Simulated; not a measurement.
# NiF6Cs2Tl, r2SCAN +U: a self-consistent calculation at fixed positions

Program: an electronic-structure code (development build), plane waves with its own PAW datasets. The cell is a known structure type with other elements put in, at an estimated volume. It was generated, and needn't be a real material.

## Input

Lengths are in Å, energies in eV and positions fractional. Keys for the starting density, mixing and convergence are left out.

```yaml
crystal:
  lattice:
    - [0.0, 4.643965, 4.643965]
    - [4.643965, 0.0, 4.643965]
    - [4.643965, 4.643965, 0.0]
  atoms:
    - { symbol: Ni, position: [0.0, 0.0, 0.0], spin: 1.4 }
    - { symbol: F, position: [0.79, 0.21, 0.21] }
    - { symbol: F, position: [0.21, 0.79, 0.21] }
    - { symbol: F, position: [0.21, 0.79, 0.79] }
    - { symbol: F, position: [0.79, 0.21, 0.79] }
    - { symbol: F, position: [0.21, 0.21, 0.79] }
    - { symbol: F, position: [0.79, 0.79, 0.21] }
    - { symbol: Cs, position: [0.25, 0.25, 0.25] }
    - { symbol: Cs, position: [0.75, 0.75, 0.75] }
    - { symbol: Tl, position: [0.5, 0.5, 0.5] }
  symmetry: { detect: false, time_reversal: true }
kpoints:
  mp_grid: { grid: [4, 4, 4], shift: [0.0, 0.0, 0.0] }
magnetization:
  spin_polarized: true
scf:
  occupations: { method: fermi_dirac }
hamiltonian:
  pseudopotentials: { kind: paw }
  xc: r2scan
  hubbard:
    projectors: all-electron-ortho-atomic
    sites: [{ species: Ni, l: d, u: 4.52, j: 0.56 }]
    double_counting: amf
basis:
  ecutwfc: 500
```

## Result

- Free energy: -33543.2035 eV per cell, -3354.3204 eV per atom (its zero depends on the PAW datasets)
- Energy extrapolated to zero smearing: -33543.1998 eV per cell
- Valence electrons: 91
- k-points at the start of the run: 36
- Spin: collinear
- Total spin moment of the cell: about 1.0 μB

Electrons near each atom are the smooth valence density's integral over a sphere (radii in Å: Ni 1.38, F 0.96, Cs 1.40, Tl 1.40). The spheres may overlap, only waves up to 11 Å⁻¹ are summed, and the values aren't ionic charges. The spin moments are the program's own, from other spheres that don't overlap.

| Atom | Electrons | Spin moment, μB |
|---|---|---|
| Ni 1 | 17.77 | 0.91 |
| F 2 | 6.69 | -0.03 |
| F 3 | 6.71 | 0.03 |
| F 4 | 6.69 | -0.03 |
| F 5 | 6.71 | 0.03 |
| F 6 | 6.71 | 0.03 |
| F 7 | 6.71 | 0.03 |
| Cs 8 | 6.68 | 0.00 |
| Cs 9 | 6.68 | 0.00 |
| Tl 10 | 11.13 | -0.01 |

Eigenvalues of the Hubbard occupation matrices (spin up; spin down):

- Ni 1 3d: 0.35 0.99 1.00 1.00 1.00; 0.20 0.23 1.00 1.00 1.00

Long-wave Fourier components of the smooth valence density, as its integral over the cell times exp(-iG·r), in electrons:

| h k l | d, Å | Re | Im |
|---|---|---|---|
| 0 0 1 | 5.362 | 15.5 | 0.00 |
| 0 1 0 | 5.362 | 15.5 | 0.00 |
| 1 0 0 | 5.362 | 15.5 | 0.00 |
| 1 1 1 | 5.362 | 15.5 | 0.00 |
| 0 1 1 | 4.644 | 28.6 | 0.00 |
| 1 0 1 | 4.644 | 28.5 | 0.00 |
| 1 1 0 | 4.644 | 28.5 | 0.00 |
| 0 1 -1 | 3.284 | 19.5 | 0.00 |
| 1 0 -1 | 3.284 | 19.6 | 0.00 |
| 1 1 2 | 3.284 | 19.6 | 0.00 |
| 1 2 1 | 3.284 | 19.6 | 0.00 |
| 1 -1 0 | 3.284 | 19.6 | 0.00 |
| 2 1 1 | 3.284 | 19.5 | 0.00 |
| 0 1 2 | 2.800 | 4.32 | 0.00 |

This state isn't known to be the ground state.
